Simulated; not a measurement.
# Co2F6, r2SCAN0: a self-consistent calculation at fixed positions

Program: an electronic-structure code (development build), plane waves with its own PAW datasets. The cell is a known structure type with other elements put in, at an estimated volume. It was generated, and needn't be a real material.

## Input

Lengths are in Å, energies in eV and positions fractional. Keys for the starting density, mixing and convergence are left out.

```yaml
crystal:
  lattice:
    - [4.915271, 0.0, 0.0]
    - [-2.457636, 1.418919, 4.429448]
    - [2.457636, -4.256756, 0.0]
  atoms:
    - { symbol: Co, position: [0.0, 0.0, 0.0] }
    - { symbol: Co, position: [0.5, 0.5, 0.5] }
    - { symbol: F, position: [0.1244, 0.25, 0.75] }
    - { symbol: F, position: [0.75, 0.25, 0.3756] }
    - { symbol: F, position: [0.3756, 0.25, 0.1244] }
    - { symbol: F, position: [0.8756, 0.75, 0.25] }
    - { symbol: F, position: [0.25, 0.75, 0.6244] }
    - { symbol: F, position: [0.6244, 0.75, 0.8756] }
kpoints:
  mp_grid: { grid: [3, 2, 3], shift: [0, 0, 0] }
magnetization:
  spin_polarized: false
scf:
  occupations: { method: cold, width: 0.0125 }
hamiltonian:
  pseudopotentials: { kind: paw }
  xc: r2scan0
basis:
  ecutwfc: 500
```

## Result

The hybrid ran on the mesh above. Its free energy and density were then corrected to a 5×4×5 mesh, by adding the change that an r2SCAN run showed between the two meshes.

- Free energy: -15113.6718 eV per cell, -1889.2090 eV per atom (its zero depends on the PAW datasets)
- Valence electrons: 76
- k-points at the start of the run: 8
- Spin: not polarised

Electrons near each atom are the smooth valence density's integral over a sphere (radii in Å: Co 1.39, F 0.96). The spheres may overlap, only waves up to 11 Å⁻¹ are summed, and the values aren't ionic charges.

| Atom | Electrons |
|---|---|
| Co 1 | 17.20 |
| Co 2 | 17.20 |
| F 3 | 6.75 |
| F 4 | 6.75 |
| F 5 | 6.75 |
| F 6 | 6.75 |
| F 7 | 6.75 |
| F 8 | 6.75 |

Long-wave Fourier components of the smooth valence density, as its integral over the cell times exp(-iG·r), in electrons:

| h k l | d, Å | Re | Im |
|---|---|---|---|
| 0 1 -1 | 3.584 | 31.1 | 0.00 |
| 1 0 1 | 3.584 | 31.1 | 0.00 |
| 1 -1 0 | 3.584 | 31.1 | 0.00 |
| 0 1 1 | 2.619 | 18.6 | 0.00 |
| 1 1 0 | 2.619 | 18.6 | 0.00 |
| 1 -2 1 | 2.619 | 18.6 | 0.00 |
| 1 0 -1 | 2.458 | 8.33 | 0.00 |
| 1 -1 2 | 2.458 | 8.33 | 0.00 |
| 2 -1 1 | 2.458 | 8.33 | 0.00 |
| 0 2 0 | 2.215 | -5.96 | 0.00 |
| 1 0 2 | 2.149 | -20.8 | 0.00 |
| 1 -2 2 | 2.149 | 20.8 | 0.00 |
| 1 -1 -1 | 2.149 | 20.8 | 0.00 |
| 1 1 -1 | 2.149 | -20.8 | 0.00 |

This state isn't known to be the ground state.
